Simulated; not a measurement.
# Bi2Ni2, PBE: a self-consistent calculation at fixed positions

Program: an electronic-structure code (development build), plane waves with its own PAW datasets. The cell is a known structure type with other elements put in, at an estimated volume. It was generated, and needn't be a real material.

## Input

Lengths are in Å, energies in eV and positions fractional. Keys for the starting density, mixing and convergence are left out.

```yaml
crystal:
  lattice:
    - [4.506327, 0.0, 0.0]
    - [-2.253163, 3.902595, 0.0]
    - [0.0, 0.0, 5.635454]
  atoms:
    - { symbol: Bi, position: [0.3333, 0.6667, 0.25] }
    - { symbol: Bi, position: [0.6666, 0.3333, 0.75] }
    - { symbol: Ni, position: [0.0, 0.0, 0.0] }
    - { symbol: Ni, position: [0.0, 0.0, 0.5] }
kpoints:
  mp_grid: { grid: [5, 5, 3], shift: [0.0, 0.0, 0.0] }
magnetization:
  spin_polarized: false
scf:
  occupations: { method: gaussian, width: 0.023 }
  lower_state_search: "off"
hamiltonian:
  pseudopotentials: { kind: paw }
  xc: pbe
basis:
  ecutwfc: 420
```

## Result

- Free energy: -36471.6972 eV per cell, -9117.9243 eV per atom (its zero depends on the PAW datasets)
- Energy extrapolated to zero smearing: -36471.6953 eV per cell
- Valence electrons: 66
- k-points at the start of the run: 18
- Spin: not polarised

Electrons near each atom are the smooth valence density's integral over a sphere (radii in Å: Bi 1.40, Ni 1.38). The spheres may overlap, only waves up to 11 Å⁻¹ are summed, and the values aren't ionic charges.

| Atom | Electrons |
|---|---|
| Bi 1 | 12.72 |
| Bi 2 | 12.72 |
| Ni 3 | 17.27 |
| Ni 4 | 17.27 |

Long-wave Fourier components of the smooth valence density, as its integral over the cell times exp(-iG·r), in electrons:

| h k l | d, Å | Re | Im |
|---|---|---|---|
| 0 1 0 | 3.903 | 20.3 | 0.00 |
| 1 0 0 | 3.903 | 20.3 | 0.00 |
| 1 -1 0 | 3.903 | 20.3 | 0.00 |
| 0 1 1 | 3.208 | 14.5 | 0.00 |
| 0 1 -1 | 3.208 | -14.5 | 0.00 |
| 1 0 1 | 3.208 | -14.5 | 0.00 |
| 1 0 -1 | 3.208 | 14.5 | 0.00 |
| 1 -1 1 | 3.208 | 14.5 | 0.00 |
| 1 -1 -1 | 3.208 | -14.5 | 0.00 |
| 0 0 2 | 2.818 | 11.6 | 0.00 |
| 0 1 2 | 2.284 | 28.7 | 0.00 |
| 0 1 -2 | 2.284 | 28.7 | 0.00 |
| 1 0 2 | 2.284 | 28.7 | 0.00 |
| 1 0 -2 | 2.284 | 28.7 | 0.00 |

This state isn't known to be the ground state.
